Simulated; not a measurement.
# Dy4InGe4Ni2, PBE: a self-consistent calculation at fixed positions

Program: an electronic-structure code (development build), plane waves with its own PAW datasets. The cell is strained, with displaced atoms. It was generated, and needn't be a real material.

## Input

Lengths are in Å, energies in eV and positions fractional. Keys for the starting density, mixing and convergence are left out.

```yaml
crystal:
  lattice:
    - [0.025693, 4.316683, 0.006021]
    - [7.757038, -2.111427, -0.110508]
    - [2.347668, 0.004128, -6.751317]
  atoms:
    - { symbol: Dy, position: [0.385203, 0.825725, 0.375645] }
    - { symbol: Dy, position: [0.603195, 0.188374, 0.600641] }
    - { symbol: Dy, position: [0.381149, 0.702396, 0.938981] }
    - { symbol: Dy, position: [0.633251, 0.309852, 0.060886] }
    - { symbol: In, position: [0.986316, 0.010665, 0.003143] }
    - { symbol: Ge, position: [0.214688, 0.398614, 0.720632] }
    - { symbol: Ge, position: [0.755031, 0.587998, 0.276307] }
    - { symbol: Ge, position: [0.023674, 0.115281, 0.347022] }
    - { symbol: Ge, position: [0.913505, 0.876652, 0.655691] }
    - { symbol: Ni, position: [0.23228, 0.438949, 0.37059] }
    - { symbol: Ni, position: [0.771859, 0.576727, 0.642757] }
kpoints:
  mp_grid: { grid: [4, 3, 3], shift: [0.5, 0.0, 0.0] }
magnetization:
  spin_polarized: false
scf:
  occupations: { method: fermi_dirac }
  lower_state_search: "off"
hamiltonian:
  pseudopotentials: { kind: paw }
  xc: pbe
basis:
  ecutwfc: 420
```

## Result

- Free energy: -76871.8237 eV per cell, -6988.3476 eV per atom (its zero depends on the PAW datasets)
- Energy extrapolated to zero smearing: -76870.2718 eV per cell
- Valence electrons: 185
- k-points at the start of the run: 18
- Spin: not polarised

Electrons near each atom are the smooth valence density's integral over a sphere (radii in Å: Dy 1.40, In 1.40, Ge 1.40, Ni 1.38). The spheres may overlap, only waves up to 11 Å⁻¹ are summed, and the values aren't ionic charges.

| Atom | Electrons |
|---|---|
| Dy 1 | 17.95 |
| Dy 2 | 17.96 |
| Dy 3 | 17.94 |
| Dy 4 | 17.93 |
| In 5 | 11.51 |
| Ge 6 | 13.08 |
| Ge 7 | 13.13 |
| Ge 8 | 13.21 |
| Ge 9 | 13.23 |
| Ni 10 | 17.78 |
| Ni 11 | 17.68 |

Long-wave Fourier components of the smooth valence density, as its integral over the cell times exp(-iG·r), in electrons:

| h k l | d, Å | Re | Im |
|---|---|---|---|
| 0 1 0 | 7.303 | -18.7 | 0.11 |
| 0 0 1 | 6.718 | -23.7 | -1.22 |
| 0 1 1 | 6.088 | -0.23 | -0.16 |
| 0 1 -1 | 4.271 | 5.64 | 2.45 |
| 1 0 0 | 4.153 | -8.13 | 5.37 |
| 1 -1 0 | 4.126 | 8.71 | 3.78 |
| 0 2 1 | 3.798 | -12.2 | -4.14 |
| 1 0 1 | 3.692 | -18.6 | 1.90 |
| 1 -1 -1 | 3.683 | -9.70 | -3.07 |
| 0 2 0 | 3.652 | -3.58 | 1.04 |
| 0 1 2 | 3.546 | -3.77 | -3.72 |
| 1 0 -1 | 3.393 | 4.08 | -1.28 |
| 1 -1 1 | 3.369 | 5.31 | 3.34 |
| 0 0 2 | 3.359 | 1.30 | 0.43 |

This state isn't known to be the ground state.
